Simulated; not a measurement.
# Si8As6Sc2, a composed functional: a self-consistent calculation at fixed positions

Program: an electronic-structure code (development build), plane waves with its own PAW datasets. The cell is a known structure type with other elements put in, at an estimated volume. It was generated, and needn't be a real material.

## Input

Lengths are in Å, energies in eV and positions fractional. Keys for the starting density, mixing and convergence are left out.

```yaml
crystal:
  lattice:
    - [3.511243, 0.0, 0.0]
    - [1.755622, -7.019987, 0.0]
    - [0.0, 0.0, -11.685896]
  atoms:
    - { symbol: Si, position: [0.646, 0.708, 0.75] }
    - { symbol: Si, position: [0.354, 0.292, 0.25] }
    - { symbol: As, position: [0.2014, 0.5972, 0.3918] }
    - { symbol: As, position: [0.7986, 0.4028, 0.8918] }
    - { symbol: As, position: [0.7986, 0.4028, 0.6082] }
    - { symbol: As, position: [0.2014, 0.5972, 0.1082] }
    - { symbol: Si, position: [0.368, 0.264, 0.75] }
    - { symbol: Si, position: [0.632, 0.736, 0.25] }
    - { symbol: Sc, position: [0.5, 0.0, 0.0] }
    - { symbol: Sc, position: [0.5, 0.0, 0.5] }
    - { symbol: Si, position: [0.153, 0.694, 0.892] }
    - { symbol: Si, position: [0.847, 0.306, 0.392] }
    - { symbol: Si, position: [0.847, 0.306, 0.108] }
    - { symbol: Si, position: [0.153, 0.694, 0.608] }
    - { symbol: As, position: [0.0106, 0.9788, 0.75] }
    - { symbol: As, position: [0.9894, 0.0212, 0.25] }
kpoints:
  mp_grid: { grid: [5, 3, 2], shift: [0.5, 0.0, 0.5] }
magnetization:
  spin_polarized: false
scf:
  occupations: { method: gaussian, width: 0.0132 }
  lower_state_search: "off"
hamiltonian:
  pseudopotentials: { kind: paw }
  xc: { exchange: r2scan, correlation: pbe }
basis:
  ecutwfc: 500
```

## Result

- Free energy: -38569.9924 eV per cell, -2410.6245 eV per atom (its zero depends on the PAW datasets)
- Energy extrapolated to zero smearing: -38569.9919 eV per cell
- Valence electrons: 144
- k-points at the start of the run: 8
- Spin: not polarised

Electrons near each atom are the smooth valence density's integral over a sphere (radii in Å: Si 1.40, As 1.40, Sc 1.40). The spheres may overlap, only waves up to 11 Å⁻¹ are summed, and the values aren't ionic charges.

| Atom | Electrons |
|---|---|
| Si 1 | 3.72 |
| Si 2 | 3.72 |
| As 3 | 14.10 |
| As 4 | 14.10 |
| As 5 | 14.10 |
| As 6 | 14.10 |
| Si 7 | 3.29 |
| Si 8 | 3.29 |
| Sc 9 | 9.25 |
| Sc 10 | 9.25 |
| Si 11 | 3.47 |
| Si 12 | 3.47 |
| Si 13 | 3.47 |
| Si 14 | 3.47 |
| As 15 | 14.18 |
| As 16 | 14.18 |

Long-wave Fourier components of the smooth valence density, as its integral over the cell times exp(-iG·r), in electrons:

| h k l | d, Å | Re | Im |
|---|---|---|---|
| 0 1 0 | 7.020 | -5.16 | 0.00 |
| 0 1 1 | 6.018 | 8.97 | 0.00 |
| 0 1 -1 | 6.018 | -8.97 | 0.00 |
| 0 0 2 | 5.843 | -6.13 | 0.00 |
| 0 1 2 | 4.491 | -15.6 | 0.00 |
| 0 1 -2 | 4.491 | -15.6 | 0.00 |
| 0 2 0 | 3.510 | 39.8 | 0.00 |
| 1 0 0 | 3.406 | 20.8 | 0.00 |
| 1 1 0 | 3.406 | 20.8 | 0.00 |
| 0 1 3 | 3.406 | 19.9 | 0.00 |
| 0 1 -3 | 3.406 | -19.9 | 0.00 |
| 0 2 1 | 3.362 | -27.9 | 0.00 |
| 0 2 -1 | 3.362 | 27.9 | 0.00 |
| 1 0 1 | 3.270 | -21.5 | 0.00 |

This state isn't known to be the ground state.
